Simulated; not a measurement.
# Cu4O4Si4H4, r2SCAN: a self-consistent calculation at fixed positions

Program: an electronic-structure code (development build), plane waves with its own PAW datasets. The cell is a known structure type with other elements put in, then strained and with its atoms displaced. It was generated, and needn't be a real material.

## Input

Lengths are in Å, energies in eV and positions fractional. Keys for the starting density, mixing and convergence are left out.

```yaml
crystal:
  lattice:
    - [3.23328, -0.140463, 4.552575]
    - [-0.125026, 6.05971, -0.097284]
    - [-2.422225, -0.02237, 4.639242]
  atoms:
    - { symbol: Cu, position: [0.026047, 0.109856, 0.254071] }
    - { symbol: Cu, position: [0.96617, 0.628574, 0.249287] }
    - { symbol: Cu, position: [0.967954, 0.89159, 0.745342] }
    - { symbol: Cu, position: [0.049447, 0.389605, 0.758469] }
    - { symbol: O, position: [0.880943, 0.138192, 0.648269] }
    - { symbol: O, position: [0.124181, 0.653038, 0.848163] }
    - { symbol: O, position: [0.125779, 0.851839, 0.361139] }
    - { symbol: O, position: [0.888069, 0.362159, 0.13651] }
    - { symbol: Si, position: [0.296223, 0.100704, 0.82389] }
    - { symbol: Si, position: [0.707027, 0.603034, 0.667656] }
    - { symbol: Si, position: [0.687146, 0.90889, 0.164308] }
    - { symbol: Si, position: [0.310993, 0.425023, 0.314815] }
    - { symbol: H, position: [0.667578, 0.126699, 0.844571] }
    - { symbol: H, position: [0.333926, 0.630184, 0.640612] }
    - { symbol: H, position: [0.316847, 0.876675, 0.154378] }
    - { symbol: H, position: [0.680864, 0.359859, 0.345412] }
kpoints:
  mp_grid: { grid: [4, 3, 4], shift: [0.0, 0.5, 0.5] }
magnetization:
  spin_polarized: false
scf:
  occupations: { method: fermi_dirac }
  lower_state_search: "off"
hamiltonian:
  pseudopotentials: { kind: paw }
  xc: r2scan
basis:
  ecutwfc: 500
```

## Result

- Free energy: -31401.1942 eV per cell, -1962.5746 eV per atom (its zero depends on the PAW datasets)
- Energy extrapolated to zero smearing: -31401.1239 eV per cell
- Valence electrons: 120
- k-points at the start of the run: 24
- Spin: not polarised

Electrons near each atom are the smooth valence density's integral over a sphere (radii in Å: Cu 1.40, O 0.95, Si 1.40, H 0.66). The spheres may overlap, only waves up to 11 Å⁻¹ are summed, and the values aren't ionic charges.

| Atom | Electrons |
|---|---|
| Cu 1 | 19.82 |
| Cu 2 | 20.15 |
| Cu 3 | 20.38 |
| Cu 4 | 20.28 |
| O 5 | 5.89 |
| O 6 | 5.88 |
| O 7 | 5.93 |
| O 8 | 5.89 |
| Si 9 | 3.45 |
| Si 10 | 3.50 |
| Si 11 | 3.46 |
| Si 12 | 3.31 |
| H 13 | 0.71 |
| H 14 | 0.68 |
| H 15 | 0.77 |
| H 16 | 0.69 |

Long-wave Fourier components of the smooth valence density, as its integral over the cell times exp(-iG·r), in electrons:

| h k l | d, Å | Re | Im |
|---|---|---|---|
| 0 1 0 | 6.053 | 1.65 | 2.11 |
| 1 0 0 | 4.968 | 77.0 | -1.44 |
| 0 0 1 | 4.661 | 0.12 | 0.42 |
| 1 0 1 | 4.600 | 2.37 | -0.03 |
| 1 -1 0 | 3.942 | 2.45 | 0.64 |
| 1 1 0 | 3.747 | 1.24 | 3.31 |
| 1 -1 1 | 3.721 | -22.1 | 1.50 |
| 0 1 1 | 3.721 | -3.50 | -1.66 |
| 0 1 -1 | 3.666 | -6.49 | -0.61 |
| 1 1 1 | 3.606 | -20.9 | -2.15 |
| 0 2 0 | 3.027 | 5.17 | -0.45 |
| 1 0 -1 | 2.819 | -1.90 | 0.18 |
| 2 0 1 | 2.779 | 4.18 | -2.25 |
| 1 -2 0 | 2.646 | 1.76 | 0.52 |

This state isn't known to be the ground state.
